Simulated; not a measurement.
# Rb2Br2, PBE with spin-orbit coupling: a self-consistent calculation at fixed positions

Program: an electronic-structure code (development build), plane waves with its own PAW datasets. The cell is strained, with displaced atoms. It was generated, and needn't be a real material.

## Input

Lengths are in Å, energies in eV and positions fractional. Keys for the starting density, mixing and convergence are left out.

```yaml
crystal:
  lattice:
    - [-3.442437, 7.205794, 3.46072]
    - [3.488246, -0.063974, 3.634476]
    - [3.456116, 3.625659, -0.031844]
  atoms:
    - { symbol: Rb, position: [0.983295, 0.997366, 0.048748] }
    - { symbol: Rb, position: [0.53197, 0.522593, 0.01584] }
    - { symbol: Br, position: [0.282258, 0.845711, 0.451224] }
    - { symbol: Br, position: [0.780138, 0.290566, 0.450947] }
kpoints:
  mp_grid: { grid: [3, 4, 4], shift: [0.0, 0.5, 0.5] }
magnetization:
  noncollinear: true
  spin_orbit: true
scf:
  occupations: { method: cold, width: 0.0786 }
hamiltonian:
  pseudopotentials: { kind: paw_fr }
  xc: pbe
basis:
  ecutwfc: 420
```

## Result

- Free energy: -12109.6645 eV per cell, -3027.4161 eV per atom (its zero depends on the PAW datasets)
- Energy extrapolated to zero smearing: -12109.6645 eV per cell
- Valence electrons: 32
- k-points at the start of the run: 24
- Spin: spinor wavefunctions, with every site's spin moment under 0.01 μB

Electrons near each atom are the smooth valence density's integral over a sphere (radii in Å: Rb 1.40, Br 1.40). The spheres may overlap, only waves up to 11 Å⁻¹ are summed, and the values aren't ionic charges.

| Atom | Electrons |
|---|---|
| Rb 1 | 7.45 |
| Rb 2 | 7.44 |
| Br 3 | 6.07 |
| Br 4 | 6.11 |

Long-wave Fourier components of the smooth valence density, as its integral over the cell times exp(-iG·r), in electrons:

| h k l | d, Å | Re | Im |
|---|---|---|---|
| 1 0 0 | 8.105 | 0.02 | 2.31 |
| 0 1 0 | 4.393 | 1.58 | 0.25 |
| 1 0 1 | 4.384 | 0.22 | 0.58 |
| 0 1 1 | 4.209 | -1.68 | -0.06 |
| 1 -1 0 | 4.184 | 2.66 | -1.93 |
| 0 0 1 | 4.133 | 2.48 | -5.06 |
| 1 1 1 | 4.089 | 2.30 | -0.71 |
| 2 0 0 | 4.053 | 2.47 | 2.38 |
| 2 0 1 | 3.629 | 17.5 | -3.62 |
| 1 1 0 | 3.605 | 16.1 | -5.60 |
| 1 -1 -1 | 3.460 | 16.7 | 1.52 |
| 2 -1 0 | 3.281 | -1.00 | 2.05 |
| 2 1 1 | 3.268 | 2.01 | 1.81 |
| 1 0 -1 | 3.236 | -0.33 | 2.29 |

This state isn't known to be the ground state.
